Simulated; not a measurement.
# Pd2Cu2Se10K2, r2SCAN: a self-consistent calculation at fixed positions

Program: an electronic-structure code (development build), plane waves with its own PAW datasets. The cell is disordered. It was generated, and needn't be a real material.

## Input

Lengths are in Å, energies in eV and positions fractional. Keys for the starting density, mixing and convergence are left out.

```yaml
crystal:
  lattice:
    - [9.169064, 0.521333, 0.325642]
    - [-2.512076, 7.358093, -0.503822]
    - [-0.064308, -0.462995, 6.091389]
  atoms:
    - { symbol: Pd, position: [0.332335, 0.30211, 0.22736] }
    - { symbol: Pd, position: [0.833457, 0.201757, 0.396899] }
    - { symbol: Cu, position: [0.799378, 0.833041, 0.177813] }
    - { symbol: Cu, position: [0.290616, 0.712006, 0.798383] }
    - { symbol: Se, position: [0.73924, 0.998184, 0.817598] }
    - { symbol: Se, position: [0.487651, 0.654983, 0.116637] }
    - { symbol: Se, position: [0.634518, 0.49843, 0.393407] }
    - { symbol: Se, position: [0.406696, 0.417587, 0.689958] }
    - { symbol: Se, position: [0.073783, 0.897047, 0.946052] }
    - { symbol: Se, position: [0.352823, 0.085107, 0.812135] }
    - { symbol: Se, position: [0.114177, 0.265648, 0.841576] }
    - { symbol: Se, position: [0.545969, 0.073233, 0.14684] }
    - { symbol: Se, position: [0.877279, 0.760894, 0.592496] }
    - { symbol: Se, position: [0.508396, 0.886891, 0.506626] }
    - { symbol: K, position: [0.13183, 0.620325, 0.286394] }
    - { symbol: K, position: [0.743665, 0.423873, 0.880661] }
kpoints:
  mp_grid: { grid: [2, 3, 3], shift: [0.5, 0.5, 0.5] }
magnetization:
  spin_polarized: false
scf:
  occupations: { method: fermi_dirac }
  lower_state_search: "off"
hamiltonian:
  pseudopotentials: { kind: paw }
  xc: r2scan
basis:
  ecutwfc: 500
```

## Result

- Free energy: -85096.0034 eV per cell, -5318.5002 eV per atom (its zero depends on the PAW datasets)
- Energy extrapolated to zero smearing: -85095.8448 eV per cell
- Valence electrons: 252
- k-points at the start of the run: 9
- Spin: not polarised

Electrons near each atom are the smooth valence density's integral over a sphere (radii in Å: Pd 1.40, Cu 1.40, Se 1.40, K 1.40). The spheres may overlap, only waves up to 11 Å⁻¹ are summed, and the values aren't ionic charges.

| Atom | Electrons |
|---|---|
| Pd 1 | 16.96 |
| Pd 2 | 16.95 |
| Cu 3 | 18.04 |
| Cu 4 | 18.05 |
| Se 5 | 14.74 |
| Se 6 | 14.81 |
| Se 7 | 14.80 |
| Se 8 | 14.79 |
| Se 9 | 14.80 |
| Se 10 | 14.77 |
| Se 11 | 14.72 |
| Se 12 | 14.77 |
| Se 13 | 14.82 |
| Se 14 | 14.75 |
| K 15 | 7.81 |
| K 16 | 7.84 |

Long-wave Fourier components of the smooth valence density, as the integral over the cell of the density times exp(-iG·r), in electrons:

| h k l | d, Å | Re | Im |
|---|---|---|---|
| 1 0 0 | 8.846 | -35.4 | 5.57 |
| 0 1 0 | 7.435 | 19.1 | 12.7 |
| 1 -1 0 | 6.644 | 25.7 | 14.2 |
| 0 0 1 | 6.054 | 15.4 | 8.22 |
| 1 1 0 | 5.059 | -2.05 | 25.6 |
| 1 0 -1 | 5.034 | -28.3 | -38.7 |
| 0 1 -1 | 5.032 | 22.9 | -8.44 |
| 1 0 1 | 4.959 | 38.0 | -12.5 |
| 1 -1 1 | 4.732 | 10.1 | -9.70 |
| 2 0 0 | 4.423 | -15.8 | 28.7 |
| 0 1 1 | 4.418 | 16.6 | 12.8 |
| 2 -1 0 | 4.353 | 2.38 | -3.12 |
| 1 -1 -1 | 4.256 | 5.41 | 6.94 |
| 1 1 -1 | 4.086 | -7.56 | -4.67 |

This state isn't known to be the ground state.
